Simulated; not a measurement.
# Cd8Te4, PBE: a self-consistent calculation at fixed positions

Program: an electronic-structure code (development build), plane waves with its own PAW datasets. The cell is a known structure type with other elements put in, then strained and with its atoms displaced. It was generated, and needn't be a real material.

## Input

Lengths are in Å, energies in eV and positions fractional. Keys for the starting density, mixing and convergence are left out.

```yaml
crystal:
  lattice:
    - [3.234993, -0.012658, 7.389929]
    - [0.050026, 4.589375, -0.028648]
    - [-8.362856, -0.091408, -0.039077]
  atoms:
    - { symbol: Cd, position: [0.368989, 0.121652, 0.35428] }
    - { symbol: Cd, position: [0.114758, 0.689026, 0.142989] }
    - { symbol: Cd, position: [0.630976, 0.844164, 0.637419] }
    - { symbol: Cd, position: [0.875894, 0.361735, 0.865883] }
    - { symbol: Cd, position: [0.014619, 0.823595, 0.671633] }
    - { symbol: Cd, position: [0.496847, 0.354134, 0.82301] }
    - { symbol: Cd, position: [0.993111, 0.166648, 0.333517] }
    - { symbol: Cd, position: [0.496655, 0.698171, 0.157805] }
    - { symbol: Te, position: [0.243101, 0.165679, 0.98885] }
    - { symbol: Te, position: [0.246907, 0.699667, 0.513148] }
    - { symbol: Te, position: [0.774527, 0.873846, 0.051768] }
    - { symbol: Te, position: [0.731941, 0.330519, 0.473925] }
kpoints:
  mp_grid: { grid: [3, 4, 3], shift: [0.0, 0.0, 0.5] }
magnetization:
  spin_polarized: false
scf:
  occupations: { method: fermi_dirac, width: 0.0328 }
  lower_state_search: "off"
hamiltonian:
  pseudopotentials: { kind: paw }
  xc: pbe
basis:
  ecutwfc: 420
```

## Result

- Free energy: -93952.1072 eV per cell, -7829.3423 eV per atom (its zero depends on the PAW datasets)
- Energy extrapolated to zero smearing: -93952.0957 eV per cell
- Valence electrons: 224
- k-points at the start of the run: 19
- Spin: not polarised

Electrons near each atom are the smooth valence density's integral over a sphere (radii in Å: Cd 1.40, Te 1.40). The spheres may overlap, only waves up to 11 Å⁻¹ are summed, and the values aren't ionic charges.

| Atom | Electrons |
|---|---|
| Cd 1 | 18.91 |
| Cd 2 | 18.91 |
| Cd 3 | 18.81 |
| Cd 4 | 18.81 |
| Cd 5 | 18.77 |
| Cd 6 | 18.72 |
| Cd 7 | 18.86 |
| Cd 8 | 18.77 |
| Te 9 | 14.17 |
| Te 10 | 14.19 |
| Te 11 | 14.23 |
| Te 12 | 14.15 |

Long-wave Fourier components of the smooth valence density, as its integral over the cell times exp(-iG·r), in electrons:

| h k l | d, Å | Re | Im |
|---|---|---|---|
| 0 0 1 | 7.644 | 0.32 | -4.64 |
| 1 0 0 | 7.374 | 3.27 | -1.05 |
| 1 0 -1 | 6.881 | 29.8 | 1.75 |
| 0 1 0 | 4.588 | 9.69 | 7.11 |
| 1 0 1 | 4.477 | -25.4 | -1.73 |
| 1 0 -2 | 4.149 | -1.79 | -0.75 |
| 2 0 -1 | 4.019 | -0.96 | 4.83 |
| 0 1 -1 | 3.978 | -16.7 | 10.8 |
| 1 -1 0 | 3.918 | 0.81 | -6.04 |
| 0 1 1 | 3.891 | -12.6 | -12.8 |
| 1 1 0 | 3.873 | 11.4 | -3.78 |
| 1 1 -1 | 3.836 | 5.49 | -0.13 |
| 0 0 2 | 3.822 | -1.60 | -4.86 |
| 1 -1 -1 | 3.799 | -1.17 | -0.65 |

This state isn't known to be the ground state.
